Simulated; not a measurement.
# H4Cl4Ga6Mo2, r2SCAN: a self-consistent calculation at fixed positions

Program: an electronic-structure code (development build), plane waves with its own PAW datasets. The cell is a known structure type with other elements put in, at an estimated volume. It was generated, and needn't be a real material.

## Input

Lengths are in Å, energies in eV and positions fractional. Keys for the starting density, mixing and convergence are left out.

```yaml
crystal:
  lattice:
    - [10.057887, 0.0, 0.0]
    - [0.0, 4.238915, 0.0]
    - [0.0, 0.0, 7.533063]
  atoms:
    - { symbol: H, position: [0.117324, 0.215257, 0.041424] }
    - { symbol: H, position: [0.382676, 0.784743, 0.541424] }
    - { symbol: H, position: [0.882676, 0.215257, 0.041424] }
    - { symbol: H, position: [0.617324, 0.784743, 0.541424] }
    - { symbol: Cl, position: [0.2487, 0.2325, 0.1954] }
    - { symbol: Cl, position: [0.2513, 0.7675, 0.6954] }
    - { symbol: Cl, position: [0.7513, 0.2325, 0.1954] }
    - { symbol: Cl, position: [0.7487, 0.7675, 0.6954] }
    - { symbol: Ga, position: [0.0, 0.748, 0.213] }
    - { symbol: Ga, position: [0.5, 0.252, 0.713] }
    - { symbol: Ga, position: [0.0, 0.274, 0.49] }
    - { symbol: Ga, position: [0.5, 0.726, 0.99] }
    - { symbol: Ga, position: [0.0, 0.256, 0.919] }
    - { symbol: Ga, position: [0.5, 0.744, 0.419] }
    - { symbol: Mo, position: [0.0, 0.3215, 0.25] }
    - { symbol: Mo, position: [0.5, 0.6785, 0.75] }
kpoints:
  mp_grid: { grid: [2, 4, 3], shift: [0.5, 0.0, 0.0] }
magnetization:
  spin_polarized: false
scf:
  occupations: { method: fermi_dirac }
  lower_state_search: "off"
hamiltonian:
  pseudopotentials: { kind: paw }
  xc: r2scan
basis:
  ecutwfc: 500
```

## Result

- Free energy: -37048.7459 eV per cell, -2315.5466 eV per atom (its zero depends on the PAW datasets)
- Energy extrapolated to zero smearing: -37048.5534 eV per cell
- Valence electrons: 138
- k-points at the start of the run: 6
- Spin: not polarised

Electrons near each atom are the smooth valence density's integral over a sphere (radii in Å: H 0.66, Cl 1.28, Ga 1.40, Mo 1.40). The spheres may overlap, only waves up to 11 Å⁻¹ are summed, and the values aren't ionic charges.

| Atom | Electrons |
|---|---|
| H 1 | 0.72 |
| H 2 | 0.72 |
| H 3 | 0.72 |
| H 4 | 0.72 |
| Cl 5 | 6.20 |
| Cl 6 | 6.20 |
| Cl 7 | 6.20 |
| Cl 8 | 6.20 |
| Ga 9 | 13.49 |
| Ga 10 | 13.49 |
| Ga 11 | 13.23 |
| Ga 12 | 13.23 |
| Ga 13 | 12.33 |
| Ga 14 | 12.33 |
| Mo 15 | 14.47 |
| Mo 16 | 14.47 |

Long-wave Fourier components of the smooth valence density, as its integral over the cell times exp(-iG·r), in electrons:

| h k l | d, Å | Re | Im |
|---|---|---|---|
| 1 0 1 | 6.029 | 4.91 | -37.6 |
| 1 0 -1 | 6.029 | 4.91 | 37.6 |
| 2 0 0 | 5.029 | 67.0 | 0.00 |
| 0 1 0 | 4.239 | -10.6 | 0.00 |
| 1 1 0 | 3.906 | 0.00 | -40.2 |
| 1 -1 0 | 3.906 | 0.00 | 40.2 |
| 0 0 2 | 3.767 | -18.2 | -2.09 |
| 0 1 1 | 3.694 | -6.20 | -1.93 |
| 0 1 -1 | 3.694 | 6.20 | -1.93 |
| 1 1 1 | 3.468 | 2.70 | 7.94 |
| 1 1 -1 | 3.468 | 2.70 | -7.94 |
| 1 -1 1 | 3.468 | 2.70 | 7.94 |
| 1 -1 -1 | 3.468 | 2.70 | -7.94 |
| 2 1 0 | 3.241 | -13.0 | 0.00 |

This state isn't known to be the ground state.
